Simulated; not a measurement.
# Re6Br2, a composed functional: a self-consistent calculation at fixed positions

Program: an electronic-structure code (development build), plane waves with its own PAW datasets. The cell is a known structure type with other elements put in, at an estimated volume. It was generated, and needn't be a real material.

## Input

Lengths are in Å, energies in eV and positions fractional. Keys for the starting density, mixing and convergence are left out.

```yaml
crystal:
  lattice:
    - [0.0, 4.30629564, 0.0]
    - [4.30629564, 0.0, 0.0]
    - [2.15314832, 2.15314832, -9.30484219]
  atoms:
    - { symbol: Re, position: [0.5, 0.0, 0.0] }
    - { symbol: Re, position: [0.0, 0.5, 0.0] }
    - { symbol: Re, position: [0.75, 0.25, 0.5] }
    - { symbol: Re, position: [0.25, 0.75, 0.5] }
    - { symbol: Re, position: [0.37498, 0.37498, 0.25004] }
    - { symbol: Re, position: [0.62502, 0.62502, 0.74996] }
    - { symbol: Br, position: [0.11886, 0.11886, 0.76228] }
    - { symbol: Br, position: [0.88114, 0.88114, 0.23772] }
kpoints:
  mp_grid: { grid: [4, 4, 2], shift: [0.5, 0.5, 0.5] }
magnetization:
  spin_polarized: false
scf:
  occupations: { method: fermi_dirac, width: 0.0119 }
  lower_state_search: "off"
hamiltonian:
  pseudopotentials: { kind: paw }
  xc: { exchange: r2scan, correlation: pbe }
basis:
  ecutwfc: 500
```

## Result

- Free energy: -70834.8587 eV per cell, -8854.3573 eV per atom (its zero depends on the PAW datasets)
- Energy extrapolated to zero smearing: -70834.8550 eV per cell
- Valence electrons: 104
- k-points at the start of the run: 10
- Spin: not polarised

Electrons near each atom are the smooth valence density's integral over a sphere (radii in Å: Re 1.40, Br 1.40). The spheres may overlap, only waves up to 11 Å⁻¹ are summed, and the values aren't ionic charges.

| Atom | Electrons |
|---|---|
| Re 1 | 13.13 |
| Re 2 | 13.13 |
| Re 3 | 13.08 |
| Re 4 | 13.08 |
| Re 5 | 13.08 |
| Re 6 | 13.08 |
| Br 7 | 5.98 |
| Br 8 | 5.98 |

Long-wave Fourier components of the smooth valence density, as its integral over the cell times exp(-iG·r), in electrons:

| h k l | d, Å | Re | Im |
|---|---|---|---|
| 0 0 1 | 9.305 | 0.95 | 0.00 |
| 0 0 2 | 4.652 | 13.6 | 0.00 |
| 0 1 0 | 4.195 | -8.99 | 0.00 |
| 0 1 1 | 4.195 | -8.98 | 0.00 |
| 1 0 0 | 4.195 | -8.99 | 0.00 |
| 1 0 1 | 4.195 | -8.98 | 0.00 |
| 0 1 2 | 3.538 | 9.09 | 0.00 |
| 0 1 -1 | 3.538 | 9.08 | 0.00 |
| 1 0 2 | 3.538 | 9.09 | 0.00 |
| 1 0 -1 | 3.538 | 9.08 | 0.00 |
| 0 0 3 | 3.102 | -1.12 | 0.00 |
| 1 1 1 | 3.045 | -10.8 | 0.00 |
| 1 -1 0 | 3.045 | -10.8 | 0.00 |
| 1 1 2 | 2.894 | 0.42 | 0.00 |

This state isn't known to be the ground state.
